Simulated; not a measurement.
# AuO6Sm2Hg, PBE: a self-consistent calculation at fixed positions

Program: an electronic-structure code (development build), plane waves with its own PAW datasets. The cell is a crystal's, with a point defect. It was generated, and needn't be a real material.

## Input

Lengths are in Å, energies in eV and positions fractional. Keys for the starting density, mixing and convergence are left out.

```yaml
crystal:
  lattice:
    - [3.648161, 0.061247, 0.022049]
    - [0.013456, 5.701164, 0.03182]
    - [-1.51692, -0.126216, 7.033584]
  atoms:
    - { symbol: Au, position: [0.987711, 0.003767, 0.994735] }
    - { symbol: O, position: [0.145969, 0.789981, 0.802295] }
    - { symbol: O, position: [0.873616, 0.199918, 0.209324] }
    - { symbol: O, position: [0.148787, 0.30439, 0.887746] }
    - { symbol: O, position: [0.828456, 0.700075, 0.11741] }
    - { symbol: Sm, position: [0.994615, 0.00926, 0.489635] }
    - { symbol: Sm, position: [0.388498, 0.473146, 0.244472] }
    - { symbol: Hg, position: [0.599126, 0.531975, 0.760428] }
    - { symbol: O, position: [0.478069, 0.737394, 0.482517] }
    - { symbol: O, position: [0.502524, 0.258594, 0.519443] }
kpoints:
  mp_grid: { grid: [5, 3, 3], shift: [0.0, 0.5, 0.5] }
magnetization:
  spin_polarized: false
scf:
  occupations: { method: fermi_dirac }
  lower_state_search: "off"
hamiltonian:
  pseudopotentials: { kind: paw }
  xc: pbe
basis:
  ecutwfc: 420
```

## Result

- Free energy: -46849.6008 eV per cell, -4684.9601 eV per atom (its zero depends on the PAW datasets)
- Energy extrapolated to zero smearing: -46848.9101 eV per cell
- Valence electrons: 107
- k-points at the start of the run: 23
- Spin: not polarised

Electrons near each atom are the smooth valence density's integral over a sphere (radii in Å: Au 1.40, O 0.95, Sm 1.40, Hg 1.40). The spheres may overlap, only waves up to 11 Å⁻¹ are summed, and the values aren't ionic charges.

| Atom | Electrons |
|---|---|
| Au 1 | 18.09 |
| O 2 | 5.58 |
| O 3 | 5.69 |
| O 4 | 5.53 |
| O 5 | 5.57 |
| Sm 6 | 13.71 |
| Sm 7 | 13.72 |
| Hg 8 | 18.48 |
| O 9 | 5.63 |
| O 10 | 5.64 |

Long-wave Fourier components of the smooth valence density, as its integral over the cell times exp(-iG·r), in electrons:

| h k l | d, Å | Re | Im |
|---|---|---|---|
| 0 0 1 | 7.043 | 5.50 | 3.73 |
| 0 1 0 | 5.700 | -1.68 | 0.28 |
| 0 1 -1 | 4.450 | 7.86 | 5.50 |
| 0 1 1 | 4.412 | -6.09 | -3.96 |
| 1 0 0 | 3.571 | 5.68 | 2.54 |
| 0 0 2 | 3.522 | 1.79 | 3.75 |
| 1 0 -1 | 3.486 | 19.6 | 5.65 |
| 1 1 0 | 3.049 | 35.4 | -2.85 |
| 0 1 -2 | 3.008 | 36.5 | -2.53 |
| 1 -1 0 | 3.003 | 39.6 | 2.09 |
| 1 1 -1 | 3.002 | -14.3 | -2.83 |
| 0 1 2 | 2.984 | 38.8 | -0.96 |
| 1 0 1 | 2.950 | 14.5 | -2.64 |
| 1 -1 -1 | 2.946 | -6.37 | -2.24 |

This state isn't known to be the ground state.
